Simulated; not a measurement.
# PbF6ZnI, a composed functional: a self-consistent calculation at fixed positions

Program: an electronic-structure code (development build), plane waves with its own PAW datasets. The cell is a crystal's, with a point defect. It was generated, and needn't be a real material.

## Input

Lengths are in Å, energies in eV and positions fractional. Keys for the starting density, mixing and convergence are left out.

```yaml
crystal:
  lattice:
    - [2.838901, 4.762074, -0.008713]
    - [-2.862083, 4.775458, 0.041508]
    - [-0.037738, -3.162032, 5.089722]
  atoms:
    - { symbol: Pb, position: [0.546518, 0.490186, 0.530274] }
    - { symbol: F, position: [0.245452, 0.575444, 0.764476] }
    - { symbol: F, position: [0.908328, 0.218314, 0.733622] }
    - { symbol: F, position: [0.592512, 0.909142, 0.720177] }
    - { symbol: F, position: [0.74341, 0.393611, 0.230938] }
    - { symbol: F, position: [0.132625, 0.719127, 0.22321] }
    - { symbol: F, position: [0.427464, 0.042283, 0.2307] }
    - { symbol: Zn, position: [0.983959, 0.978937, 0.986877] }
    - { symbol: I, position: [0.247154, 0.172926, 0.570424] }
kpoints:
  mp_grid: { grid: [4, 4, 4], shift: [0.5, 0.5, 0.5] }
magnetization:
  spin_polarized: false
scf:
  occupations: { method: fermi_dirac, width: 0.0187 }
  lower_state_search: "off"
hamiltonian:
  pseudopotentials: { kind: paw }
  xc: { exchange: rpbe, correlation: pbe }
basis:
  ecutwfc: 420
```

## Result

- Free energy: -27623.5212 eV per cell, -3069.2801 eV per atom (its zero depends on the PAW datasets)
- Energy extrapolated to zero smearing: -27623.5151 eV per cell
- Valence electrons: 85
- k-points at the start of the run: 32
- Spin: not polarised

Electrons near each atom are the smooth valence density's integral over a sphere (radii in Å: Pb 1.40, F 0.96, Zn 1.40, I 1.40). The spheres may overlap, only waves up to 11 Å⁻¹ are summed, and the values aren't ionic charges.

| Atom | Electrons |
|---|---|
| Pb 1 | 12.11 |
| F 2 | 6.74 |
| F 3 | 6.75 |
| F 4 | 6.84 |
| F 5 | 6.67 |
| F 6 | 6.67 |
| F 7 | 6.66 |
| Zn 8 | 10.95 |
| I 9 | 15.32 |

Long-wave Fourier components of the smooth valence density, as its integral over the cell times exp(-iG·r), in electrons:

| h k l | d, Å | Re | Im |
|---|---|---|---|
| 0 0 1 | 5.100 | -11.3 | 8.34 |
| 0 1 0 | 4.695 | 6.48 | -10.4 |
| 1 0 0 | 4.636 | -1.22 | -9.75 |
| 1 1 -1 | 4.544 | 10.6 | 14.0 |
| 1 0 -1 | 4.138 | 15.6 | 6.43 |
| 0 1 -1 | 4.093 | 6.59 | 10.0 |
| 1 1 0 | 4.059 | 10.3 | -5.56 |
| 0 1 1 | 3.043 | 14.4 | 12.3 |
| 1 0 1 | 2.994 | 17.9 | 7.14 |
| 1 1 -2 | 2.974 | 12.9 | -9.01 |
| 1 -1 0 | 2.850 | 5.26 | -3.26 |
| 1 2 -1 | 2.782 | 8.79 | -1.35 |
| 2 1 -1 | 2.771 | 9.59 | -5.06 |
| 1 0 -2 | 2.607 | 7.28 | -6.91 |

This state isn't known to be the ground state.
